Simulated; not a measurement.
# Cr2F10Ca2, a composed functional: a self-consistent calculation at fixed positions

Program: an electronic-structure code (development build), plane waves with its own PAW datasets. The cell matches entry 1525475 of the Crystallography Open Database, at 1.004 times its volume per atom.

## Input

Lengths are in Å, energies in eV and positions fractional. Keys for the starting density, mixing and convergence are left out.

```yaml
crystal:
  lattice:
    - [4.509031, 3.240694, 0.0]
    - [4.509031, -3.240694, 0.0]
    - [3.289274, 0.0, -6.789074]
  atoms:
    - { symbol: Cr, position: [0.0, 0.0, 0.0] }
    - { symbol: Cr, position: [0.0, 0.0, 0.5] }
    - { symbol: F, position: [0.7497, 0.7957, 0.1174] }
    - { symbol: F, position: [0.2043, 0.2503, 0.3826] }
    - { symbol: F, position: [0.2503, 0.2043, 0.8826] }
    - { symbol: F, position: [0.7957, 0.7497, 0.6174] }
    - { symbol: Ca, position: [0.5426, 0.4574, 0.75] }
    - { symbol: Ca, position: [0.4574, 0.5426, 0.25] }
    - { symbol: F, position: [0.7163, 0.3031, 0.0291] }
    - { symbol: F, position: [0.6969, 0.2837, 0.4709] }
    - { symbol: F, position: [0.2837, 0.6969, 0.9709] }
    - { symbol: F, position: [0.3031, 0.7163, 0.5291] }
    - { symbol: F, position: [0.9279, 0.0721, 0.75] }
    - { symbol: F, position: [0.0721, 0.9279, 0.25] }
kpoints:
  mp_grid: { grid: [4, 4, 3], shift: [0.0, 0.0, 0.5] }
magnetization:
  spin_polarized: false
scf:
  occupations: { method: fermi_dirac }
  lower_state_search: "off"
hamiltonian:
  pseudopotentials: { kind: paw }
  xc:
    exchange: { pbe: { weight: 1.0, kappa: 0.518, mu: 0.1292 } }
    correlation: lda
basis:
  ecutwfc: 420
```

## Result

- Free energy: -18459.2578 eV per cell, -1318.5184 eV per atom (its zero depends on the PAW datasets)
- Energy extrapolated to zero smearing: -18458.9246 eV per cell
- Valence electrons: 118
- k-points at the start of the run: 17
- Spin: not polarised

Electrons near each atom are the smooth valence density's integral over a sphere (radii in Å: Cr 1.40, F 0.96, Ca 1.40). The spheres may overlap, only waves up to 11 Å⁻¹ are summed, and the values aren't ionic charges.

| Atom | Electrons |
|---|---|
| Cr 1 | 14.43 |
| Cr 2 | 14.43 |
| F 3 | 6.74 |
| F 4 | 6.74 |
| F 5 | 6.74 |
| F 6 | 6.74 |
| Ca 7 | 8.52 |
| Ca 8 | 8.52 |
| F 9 | 6.74 |
| F 10 | 6.74 |
| F 11 | 6.74 |
| F 12 | 6.74 |
| F 13 | 6.75 |
| F 14 | 6.75 |

Long-wave Fourier components of the smooth valence density, as its integral over the cell times exp(-iG·r), in electrons:

| h k l | d, Å | Re | Im |
|---|---|---|---|
| 0 1 0 | 5.064 | 16.8 | 0.00 |
| 1 0 0 | 5.064 | 16.8 | 0.00 |
| 0 1 1 | 4.722 | 5.86 | 0.00 |
| 1 0 1 | 4.722 | -5.86 | 0.00 |
| 1 1 0 | 4.058 | 48.2 | 0.00 |
| 0 1 -1 | 3.615 | -2.96 | 0.00 |
| 1 0 -1 | 3.615 | 2.96 | 0.00 |
| 1 1 2 | 3.446 | 21.0 | 0.00 |
| 0 0 2 | 3.394 | 19.9 | 0.00 |
| 0 1 2 | 3.260 | 37.7 | 0.00 |
| 1 0 2 | 3.260 | 37.7 | 0.00 |
| 1 -1 0 | 3.241 | 38.9 | 0.00 |
| 1 -1 1 | 2.925 | -0.76 | 0.00 |
| 1 -1 -1 | 2.925 | 0.76 | 0.00 |

This state isn't known to be the ground state.
